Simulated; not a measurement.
# PrSn3, PBEsol: a self-consistent calculation at fixed positions

Program: an electronic-structure code (development build), plane waves with its own PAW datasets. The cell matches entry 1537948 of the Crystallography Open Database, at 1.020 times its volume per atom.

## Input

Lengths are in Å, energies in eV and positions fractional. Keys for the starting density, mixing and convergence are left out.

```yaml
crystal:
  lattice:
    - [4.74647408, 0.0, 0.0]
    - [0.0, 4.74647408, 0.0]
    - [0.0, 0.0, 4.74647408]
  atoms:
    - { symbol: Pr, position: [0.0, 0.0, 0.0] }
    - { symbol: Sn, position: [0.0, 0.5, 0.5] }
    - { symbol: Sn, position: [0.5, 0.0, 0.5] }
    - { symbol: Sn, position: [0.5, 0.5, 0.0] }
kpoints:
  mp_grid: { grid: [4, 4, 4], shift: [0.5, 0.5, 0.5] }
magnetization:
  spin_polarized: false
scf:
  occupations: { method: fermi_dirac }
  lower_state_search: "off"
hamiltonian:
  pseudopotentials: { kind: paw }
  xc: pbesol
basis:
  ecutwfc: 420
```

## Result

- Free energy: -24692.9214 eV per cell, -6173.2303 eV per atom (its zero depends on the PAW datasets)
- Energy extrapolated to zero smearing: -24692.7248 eV per cell
- Valence electrons: 55
- k-points at the start of the run: 4
- Spin: not polarised

Electrons near each atom are the smooth valence density's integral over a sphere (radii in Å: Pr 1.40, Sn 1.40). The spheres may overlap, only waves up to 11 Å⁻¹ are summed, and the values aren't ionic charges.

| Atom | Electrons |
|---|---|
| Pr 1 | 10.45 |
| Sn 2 | 12.22 |
| Sn 3 | 12.22 |
| Sn 4 | 12.22 |

Long-wave Fourier components of the smooth valence density, as its integral over the cell times exp(-iG·r), in electrons:

| h k l | d, Å | Re | Im |
|---|---|---|---|
| 0 0 1 | 4.747 | -1.99 | 0.00 |
| 0 1 0 | 4.747 | -1.99 | 0.00 |
| 1 0 0 | 4.747 | -1.99 | 0.00 |
| 0 1 1 | 3.356 | -2.52 | 0.00 |
| 0 1 -1 | 3.356 | -2.52 | 0.00 |
| 1 0 1 | 3.356 | -2.52 | 0.00 |
| 1 0 -1 | 3.356 | -2.52 | 0.00 |
| 1 1 0 | 3.356 | -2.52 | 0.00 |
| 1 -1 0 | 3.356 | -2.52 | 0.00 |
| 1 1 1 | 2.740 | 27.3 | 0.00 |
| 1 1 -1 | 2.740 | 27.3 | 0.00 |
| 1 -1 1 | 2.740 | 27.3 | 0.00 |
| 1 -1 -1 | 2.740 | 27.3 | 0.00 |
| 0 0 2 | 2.373 | 23.0 | 0.00 |

This state isn't known to be the ground state.
